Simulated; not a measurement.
# Ni2Na2Cu2, r2SCAN: a self-consistent calculation at fixed positions

Program: an electronic-structure code (development build), plane waves with its own PAW datasets. The cell is a known structure type with other elements put in, at an estimated volume. It was generated, and needn't be a real material.

## Input

Lengths are in Å, energies in eV and positions fractional. Keys for the starting density, mixing and convergence are left out.

```yaml
crystal:
  lattice:
    - [3.81223, 0.0, 0.0]
    - [0.0, 3.81223, 0.0]
    - [0.0, 0.0, 6.188346]
  atoms:
    - { symbol: Ni, position: [0.75, 0.25, 0.5] }
    - { symbol: Ni, position: [0.25, 0.75, 0.5] }
    - { symbol: Na, position: [0.25, 0.25, 0.166] }
    - { symbol: Na, position: [0.75, 0.75, 0.834] }
    - { symbol: Cu, position: [0.25, 0.25, 0.723] }
    - { symbol: Cu, position: [0.75, 0.75, 0.277] }
kpoints:
  mp_grid: { grid: [5, 5, 3], shift: [0.0, 0.0, 0.0] }
magnetization:
  spin_polarized: false
scf:
  occupations: { method: fermi_dirac, width: 0.0283 }
  lower_state_search: "off"
hamiltonian:
  pseudopotentials: { kind: paw }
  xc: r2scan
basis:
  ecutwfc: 500
```

## Result

- Free energy: -27927.7115 eV per cell, -4654.6186 eV per atom (its zero depends on the PAW datasets)
- Energy extrapolated to zero smearing: -27927.7037 eV per cell
- Valence electrons: 92
- k-points at the start of the run: 12
- Spin: not polarised

Electrons near each atom are the smooth valence density's integral over a sphere (radii in Å: Ni 1.38, Na 1.40, Cu 1.40). The spheres may overlap, only waves up to 11 Å⁻¹ are summed, and the values aren't ionic charges.

| Atom | Electrons |
|---|---|
| Ni 1 | 17.69 |
| Ni 2 | 17.69 |
| Na 3 | 8.47 |
| Na 4 | 8.47 |
| Cu 5 | 18.69 |
| Cu 6 | 18.69 |

Long-wave Fourier components of the smooth valence density, as its integral over the cell times exp(-iG·r), in electrons:

| h k l | d, Å | Re | Im |
|---|---|---|---|
| 0 0 1 | 6.188 | -31.3 | 0.00 |
| 0 1 1 | 3.246 | 17.8 | 0.00 |
| 0 1 -1 | 3.246 | -17.8 | 0.00 |
| 1 0 1 | 3.246 | 17.8 | 0.00 |
| 1 0 -1 | 3.246 | -17.8 | 0.00 |
| 0 0 2 | 3.094 | -7.01 | 0.00 |
| 1 1 0 | 2.696 | -14.6 | 0.00 |
| 1 -1 0 | 2.696 | 14.6 | 0.00 |
| 1 1 1 | 2.471 | -26.1 | 0.00 |
| 1 1 -1 | 2.471 | -26.1 | 0.00 |
| 1 -1 1 | 2.471 | 26.1 | 0.00 |
| 1 -1 -1 | 2.471 | 26.1 | 0.00 |
| 0 1 2 | 2.402 | -19.1 | 0.00 |
| 0 1 -2 | 2.402 | 19.1 | 0.00 |

This state isn't known to be the ground state.
